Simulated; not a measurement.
# Zn3I6, a composed functional: a self-consistent calculation at fixed positions

Program: an electronic-structure code (development build), plane waves with its own PAW datasets. The cell is a slab in vacuum. It was generated, and needn't be a real material.

## Input

Lengths are in Å, energies in eV and positions fractional. Keys for the starting density, mixing and convergence are left out.

```yaml
crystal:
  lattice:
    - [4.18525, 0.0, 0.0]
    - [-0.107485, -6.535632, 0.0]
    - [0.0, 0.0, 26.82016156]
  atoms:
    - { symbol: Zn, position: [0.901942, 0.992719, 0.31692576] }
    - { symbol: Zn, position: [0.345901, 0.960801, 0.45289955] }
    - { symbol: Zn, position: [0.761855, 0.91478, 0.59050231] }
    - { symbol: I, position: [0.396232, 0.732645, 0.35992826] }
    - { symbol: I, position: [0.817168, 0.698791, 0.49809854] }
    - { symbol: I, position: [0.258914, 0.668536, 0.63824234] }
    - { symbol: I, position: [0.871996, 0.218182, 0.40295854] }
    - { symbol: I, position: [0.323862, 0.195582, 0.54639331] }
    - { symbol: I, position: [0.750115, 0.159108, 0.68307424] }
kpoints:
  mp_grid: { grid: [4, 3, 1], shift: [0.0, 0.0, 0.0] }
magnetization:
  spin_polarized: false
scf:
  occupations: { method: fermi_dirac }
  lower_state_search: "off"
hamiltonian:
  pseudopotentials: { kind: paw }
  xc: { exchange: { b88: 0.73, rpbe: 0.27 }, correlation: pbe }
efield:
  axis: 3
  dipole_correction: true
basis:
  ecutwfc: 420
```

## Result

- Free energy: -55171.4301 eV per cell, -6130.1589 eV per atom (its zero depends on the PAW datasets)
- Energy extrapolated to zero smearing: -55171.3056 eV per cell
- Valence electrons: 138
- k-points at the start of the run: 7
- Spin: not polarised

Electrons near each atom are the smooth valence density's integral over a sphere (radii in Å: Zn 1.40, I 1.40). The spheres may overlap, only waves up to 11 Å⁻¹ are summed, and the values aren't ionic charges.

| Atom | Electrons |
|---|---|
| Zn 1 | 10.88 |
| Zn 2 | 10.83 |
| Zn 3 | 10.85 |
| I 4 | 15.05 |
| I 5 | 15.06 |
| I 6 | 15.01 |
| I 7 | 15.08 |
| I 8 | 15.04 |
| I 9 | 14.95 |

Long-wave Fourier components of the smooth valence density, as the integral over the cell of the density times exp(-iG·r), in electrons:

| h k l | d, Å | Re | Im |
|---|---|---|---|
| 0 0 1 | 26.820 | -102 | 2.37 |
| 0 0 2 | 13.410 | 25.9 | -0.93 |
| 0 0 3 | 8.940 | 25.9 | -2.22 |
| 0 0 4 | 6.705 | -24.6 | 1.83 |
| 0 1 0 | 6.536 | 33.1 | 9.48 |
| 0 1 1 | 6.350 | -15.3 | -13.8 |
| 0 1 -1 | 6.350 | -29.3 | -3.72 |
| 0 1 2 | 5.875 | -0.21 | 9.76 |
| 0 1 -2 | 5.875 | 4.22 | -0.07 |
| 0 0 5 | 5.364 | -4.36 | 3.06 |
| 0 1 3 | 5.276 | -2.38 | 2.91 |
| 0 1 -3 | 5.276 | 16.1 | 2.64 |
| 0 1 4 | 4.680 | 9.94 | -11.4 |
| 0 1 -4 | 4.680 | -11.5 | -2.27 |

This state isn't known to be the ground state.
